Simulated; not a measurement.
# TeS4, PBE: a self-consistent calculation at fixed positions

Program: an electronic-structure code (development build), plane waves with its own PAW datasets. The system is an isolated atom, molecule or cluster in a periodic box.

## Input

Lengths are in Å, energies in eV and positions fractional. Keys for the starting density, mixing and convergence are left out.

```yaml
crystal:
  lattice:
    - [12.615679, 0.0, 0.0]
    - [0.0, 12.708265, 0.0]
    - [0.0, 0.0, 12.222456]
  atoms:
    - { symbol: Te, position: [0.510878133, 0.508108151, 0.502579689] }
    - { symbol: S, position: [0.553311995, 0.368241101, 0.431228093] }
    - { symbol: S, position: [0.370943603, 0.499086136, 0.585795656] }
    - { symbol: S, position: [0.506837129, 0.631758899, 0.382877674] }
    - { symbol: S, position: [0.629056397, 0.556733923, 0.617122326] }
kpoints:
  mp_grid: { grid: [1, 1, 1], shift: [0.0, 0.0, 0.0] }
magnetization:
  spin_polarized: false
scf:
  occupations: { method: fermi_dirac }
  lower_state_search: "off"
hamiltonian:
  pseudopotentials: { kind: paw }
  xc: pbe
basis:
  ecutwfc: 420
```

## Result

- Free energy: -10581.5361 eV per cell, -2116.3072 eV per atom (its zero depends on the PAW datasets)
- Energy extrapolated to zero smearing: -10581.3457 eV per cell
- Valence electrons: 40
- k-points at the start of the run: 1
- Spin: not polarised

Electrons near each atom are the smooth valence density's integral over a sphere (radii in Å: Te 1.40, S 1.32). The spheres may overlap, only waves up to 11 Å⁻¹ are summed, and the values aren't ionic charges.

| Atom | Electrons |
|---|---|
| Te 1 | 15.25 |
| S 2 | 5.48 |
| S 3 | 5.50 |
| S 4 | 5.32 |
| S 5 | 5.33 |

Long-wave Fourier components of the smooth valence density, as its integral over the cell times exp(-iG·r), in electrons:

| h k l | d, Å | Re | Im |
|---|---|---|---|
| 0 1 0 | 12.708 | -34.1 | 2.74 |
| 1 0 0 | 12.616 | -34.3 | 3.17 |
| 0 0 1 | 12.223 | -33.8 | 0.79 |
| 1 1 0 | 8.953 | 28.8 | -4.39 |
| 1 -1 0 | 8.953 | 29.5 | 0.12 |
| 0 1 1 | 8.809 | 28.9 | -3.88 |
| 0 1 -1 | 8.809 | 29.4 | 0.95 |
| 1 0 1 | 8.778 | 29.6 | -1.24 |
| 1 0 -1 | 8.778 | 29.0 | -3.43 |
| 1 1 1 | 7.223 | -25.6 | 1.97 |
| 1 1 -1 | 7.223 | -24.9 | 3.42 |
| 1 -1 1 | 7.223 | -25.2 | 2.19 |
| 1 -1 -1 | 7.223 | -25.3 | -1.52 |
| 0 2 0 | 6.354 | 21.5 | -4.55 |

This state isn't known to be the ground state.
